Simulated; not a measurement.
# Te4S2Be2, a composed functional: a self-consistent calculation at fixed positions

Program: an electronic-structure code (development build), plane waves with its own PAW datasets. The cell is a known structure type with other elements put in, then strained and with its atoms displaced. It was generated, and needn't be a real material.

## Input

Lengths are in Å, energies in eV and positions fractional. Keys for the starting density, mixing and convergence are left out.

```yaml
crystal:
  lattice:
    - [4.003102, 0.112138, -0.081854]
    - [1.669992, -11.671051, -0.119532]
    - [0.082081, -0.026659, -4.061792]
  atoms:
    - { symbol: Te, position: [0.961807, 0.145563, 0.777469] }
    - { symbol: Te, position: [0.090804, 0.829756, 0.254881] }
    - { symbol: Te, position: [0.588968, 0.856704, 0.815279] }
    - { symbol: Te, position: [0.405592, 0.142327, 0.233188] }
    - { symbol: S, position: [0.27777, 0.414073, 0.760499] }
    - { symbol: S, position: [0.694364, 0.605977, 0.22514] }
    - { symbol: Be, position: [0.232766, 0.627314, 0.733648] }
    - { symbol: Be, position: [0.804351, 0.346594, 0.176675] }
kpoints:
  mp_grid: { grid: [5, 2, 5], shift: [0.0, 0.5, 0.5] }
magnetization:
  spin_polarized: false
scf:
  occupations: { method: fermi_dirac }
  lower_state_search: "off"
hamiltonian:
  pseudopotentials: { kind: paw }
  xc:
    exchange: { pbe: { weight: 1.0, kappa: 0.506, mu: 0.1333 } }
    correlation: lyp
basis:
  ecutwfc: 420
```

## Result

- Free energy: -29512.6874 eV per cell, -3689.0859 eV per atom (its zero depends on the PAW datasets)
- Energy extrapolated to zero smearing: -29512.5899 eV per cell
- Valence electrons: 80
- k-points at the start of the run: 25
- Spin: not polarised

Electrons near each atom are the smooth valence density's integral over a sphere (radii in Å: Te 1.40, S 1.32, Be 1.31). The spheres may overlap, only waves up to 11 Å⁻¹ are summed, and the values aren't ionic charges.

| Atom | Electrons |
|---|---|
| Te 1 | 14.22 |
| Te 2 | 14.17 |
| Te 3 | 14.19 |
| Te 4 | 14.22 |
| S 5 | 5.03 |
| S 6 | 5.03 |
| Be 7 | 1.08 |
| Be 8 | 1.03 |

Long-wave Fourier components of the smooth valence density, as its integral over the cell times exp(-iG·r), in electrons:

| h k l | d, Å | Re | Im |
|---|---|---|---|
| 0 1 0 | 11.712 | 24.1 | 1.76 |
| 0 2 0 | 5.856 | -13.6 | -2.20 |
| 0 0 1 | 4.059 | 8.63 | -0.90 |
| 1 0 0 | 3.976 | -0.13 | -4.02 |
| 0 3 0 | 3.904 | -39.0 | -5.29 |
| 1 1 0 | 3.902 | -4.31 | -2.18 |
| 0 1 1 | 3.853 | 8.64 | 0.96 |
| 0 1 -1 | 3.817 | -1.21 | 0.27 |
| 1 -1 0 | 3.642 | 5.61 | 0.17 |
| 1 2 0 | 3.478 | -3.23 | -0.44 |
| 0 2 1 | 3.360 | -6.88 | 4.87 |
| 0 2 -1 | 3.313 | 4.17 | -2.89 |
| 1 -2 0 | 3.129 | -4.25 | 3.15 |
| 1 3 0 | 2.959 | -10.7 | -0.23 |

This state isn't known to be the ground state.
